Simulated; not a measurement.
# LaS2Rb, r2SCAN: a self-consistent calculation at fixed positions

Program: an electronic-structure code (development build), plane waves with its own PAW datasets. The cell is a known structure type with other elements put in, then strained and with its atoms displaced. It was generated, and needn't be a real material.

## Input

Lengths are in Å, energies in eV and positions fractional. Keys for the starting density, mixing and convergence are left out.

```yaml
crystal:
  lattice:
    - [1.988284, 3.498541, -0.019464]
    - [-2.133791, 3.58255, 0.073851]
    - [-2.259676, 1.280864, 7.752023]
  atoms:
    - { symbol: La, position: [0.500535, 0.033306, 0.513876] }
    - { symbol: S, position: [0.241827, 0.579454, 0.680161] }
    - { symbol: S, position: [0.743561, 0.444096, 0.302471] }
    - { symbol: Rb, position: [0.98452, 0.007358, 0.005542] }
kpoints:
  mp_grid: { grid: [5, 5, 3], shift: [0.5, 0.0, 0.0] }
magnetization:
  spin_polarized: false
scf:
  occupations: { method: cold, width: 0.1228 }
  lower_state_search: "off"
hamiltonian:
  pseudopotentials: { kind: paw }
  xc: r2scan
basis:
  ecutwfc: 500
```

## Result

- Free energy: -11362.1788 eV per cell, -2840.5447 eV per atom (its zero depends on the PAW datasets)
- Energy extrapolated to zero smearing: -11362.1788 eV per cell
- Valence electrons: 32
- k-points at the start of the run: 38
- Spin: not polarised

Electrons near each atom are the smooth valence density's integral over a sphere (radii in Å: La 1.40, S 1.32, Rb 1.40). The spheres may overlap, only waves up to 11 Å⁻¹ are summed, and the values aren't ionic charges.

| Atom | Electrons |
|---|---|
| La 1 | 8.33 |
| S 2 | 5.54 |
| S 3 | 5.45 |
| Rb 4 | 7.48 |

Long-wave Fourier components of the smooth valence density, as its integral over the cell times exp(-iG·r), in electrons:

| h k l | d, Å | Re | Im |
|---|---|---|---|
| 0 0 1 | 7.690 | -5.47 | 0.25 |
| 0 0 2 | 3.845 | 5.47 | -1.97 |
| 0 1 1 | 3.604 | -0.20 | 1.13 |
| 1 1 0 | 3.490 | 2.91 | 1.25 |
| 1 0 0 | 3.442 | 0.01 | 0.49 |
| 0 1 0 | 3.411 | 3.61 | -0.82 |
| 1 1 1 | 3.396 | 2.88 | -1.54 |
| 1 0 -1 | 3.376 | 3.49 | 1.08 |
| 0 1 2 | 3.134 | 14.0 | -1.92 |
| 1 1 -1 | 2.997 | 11.9 | -0.47 |
| 1 0 1 | 2.950 | 12.9 | 0.42 |
| 1 0 -2 | 2.830 | 3.56 | -0.19 |
| 1 1 2 | 2.827 | 2.15 | 1.47 |
| 0 1 -1 | 2.787 | 3.64 | -0.04 |

This state isn't known to be the ground state.
